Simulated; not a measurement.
# Rb2, r2SCAN: a self-consistent calculation at fixed positions

Program: an electronic-structure code (development build), plane waves with its own PAW datasets. The cell is strained, with displaced atoms. It was generated, and needn't be a real material.

## Input

Lengths are in Å, energies in eV and positions fractional. Keys for the starting density, mixing and convergence are left out.

```yaml
crystal:
  lattice:
    - [-5.4902, -0.005342, 5.493227]
    - [2.738406, -2.746001, 2.74259]
    - [2.739566, 2.742979, 2.738408]
  atoms:
    - { symbol: Rb, position: [0.97789, 0.939619, 0.942617] }
    - { symbol: Rb, position: [0.454381, 0.451276, 0.50609] }
kpoints:
  mp_grid: { grid: [3, 4, 4], shift: [0.0, 0.5, 0.0] }
magnetization:
  spin_polarized: false
scf:
  occupations: { method: fermi_dirac }
  lower_state_search: "off"
hamiltonian:
  pseudopotentials: { kind: paw }
  xc: r2scan
basis:
  ecutwfc: 500
```

## Result

- Free energy: -6555.9755 eV per cell, -3277.9878 eV per atom (its zero depends on the PAW datasets)
- Energy extrapolated to zero smearing: -6555.9452 eV per cell
- Valence electrons: 18
- k-points at the start of the run: 24
- Spin: not polarised

Electrons near each atom are the smooth valence density's integral over a sphere (radii in Å: Rb 1.40). The spheres may overlap, only waves up to 11 Å⁻¹ are summed, and the values aren't ionic charges.

| Atom | Electrons |
|---|---|
| Rb 1 | 7.44 |
| Rb 2 | 7.44 |

Long-wave Fourier components of the smooth valence density, as its integral over the cell times exp(-iG·r), in electrons:

| h k l | d, Å | Re | Im |
|---|---|---|---|
| 1 0 0 | 7.766 | 0.24 | -1.11 |
| 0 1 0 | 4.481 | -0.15 | 0.41 |
| 0 0 1 | 4.478 | -0.38 | 2.32 |
| 1 1 0 | 3.884 | 9.14 | 5.67 |
| 2 0 0 | 3.883 | 9.70 | 4.40 |
| 1 0 -1 | 3.880 | 10.3 | 0.54 |
| 1 -1 0 | 3.879 | 10.6 | -1.39 |
| 1 0 1 | 3.878 | 9.94 | 3.90 |
| 0 1 1 | 3.875 | 9.15 | 5.05 |
| 1 1 1 | 3.468 | -1.04 | 1.20 |
| 1 -1 -1 | 3.466 | -0.86 | -2.86 |
| 2 1 0 | 2.937 | 0.63 | -0.65 |
| 2 0 -1 | 2.935 | 0.72 | -2.68 |
| 2 0 1 | 2.933 | -0.24 | 0.36 |

This state isn't known to be the ground state.
